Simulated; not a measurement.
# CdAl, PBE: a self-consistent calculation at fixed positions

Program: an electronic-structure code (development build), plane waves with its own PAW datasets. The cell is a known structure type with other elements put in, then strained and with its atoms displaced. It was generated, and needn't be a real material.

## Input

Lengths are in Å, energies in eV and positions fractional. Keys for the starting density, mixing and convergence are left out.

```yaml
crystal:
  lattice:
    - [3.453929, 0.034536, 0.024965]
    - [0.034536, 3.471802, -0.02465]
    - [0.024965, -0.02465, 3.488832]
  atoms:
    - { symbol: Cd, position: [0.478708, 0.530964, 0.507657] }
    - { symbol: Al, position: [0.021572, 0.00052, 0.020124] }
kpoints:
  mp_grid: { grid: [5, 5, 5], shift: [0.0, 0.5, 0.0] }
magnetization:
  spin_polarized: false
scf:
  occupations: { method: fermi_dirac }
  lower_state_search: "off"
hamiltonian:
  pseudopotentials: { kind: paw }
  xc: pbe
basis:
  ecutwfc: 420
```

## Result

- Free energy: -8791.4391 eV per cell, -4395.7196 eV per atom (its zero depends on the PAW datasets)
- Energy extrapolated to zero smearing: -8791.4219 eV per cell
- Valence electrons: 23
- k-points at the start of the run: 63
- Spin: not polarised

Electrons near each atom are the smooth valence density's integral over a sphere (radii in Å: Cd 1.40, Al 1.40). The spheres may overlap, only waves up to 11 Å⁻¹ are summed, and the values aren't ionic charges.

| Atom | Electrons |
|---|---|
| Cd 1 | 18.77 |
| Al 2 | 1.84 |

Long-wave Fourier components of the smooth valence density, as its integral over the cell times exp(-iG·r), in electrons:

| h k l | d, Å | Re | Im |
|---|---|---|---|
| 0 0 1 | 3.488 | -13.9 | 0.60 |
| 0 1 0 | 3.471 | -13.6 | 2.84 |
| 1 0 0 | 3.453 | -13.7 | -2.08 |
| 0 1 -1 | 2.478 | 11.5 | -1.68 |
| 1 1 0 | 2.473 | 11.6 | -0.71 |
| 1 0 1 | 2.472 | 11.6 | 0.97 |
| 0 1 1 | 2.443 | 11.1 | -2.75 |
| 1 0 -1 | 2.436 | 11.2 | 2.06 |
| 1 -1 0 | 2.424 | 10.8 | 3.65 |
| 1 1 1 | 2.018 | -9.37 | 1.04 |
| 1 1 -1 | 2.017 | -9.42 | 0.12 |
| 1 -1 1 | 2.010 | -9.02 | -2.54 |
| 1 -1 -1 | 1.972 | -8.55 | -3.33 |
| 0 0 2 | 1.744 | 7.48 | -0.70 |

This state isn't known to be the ground state.
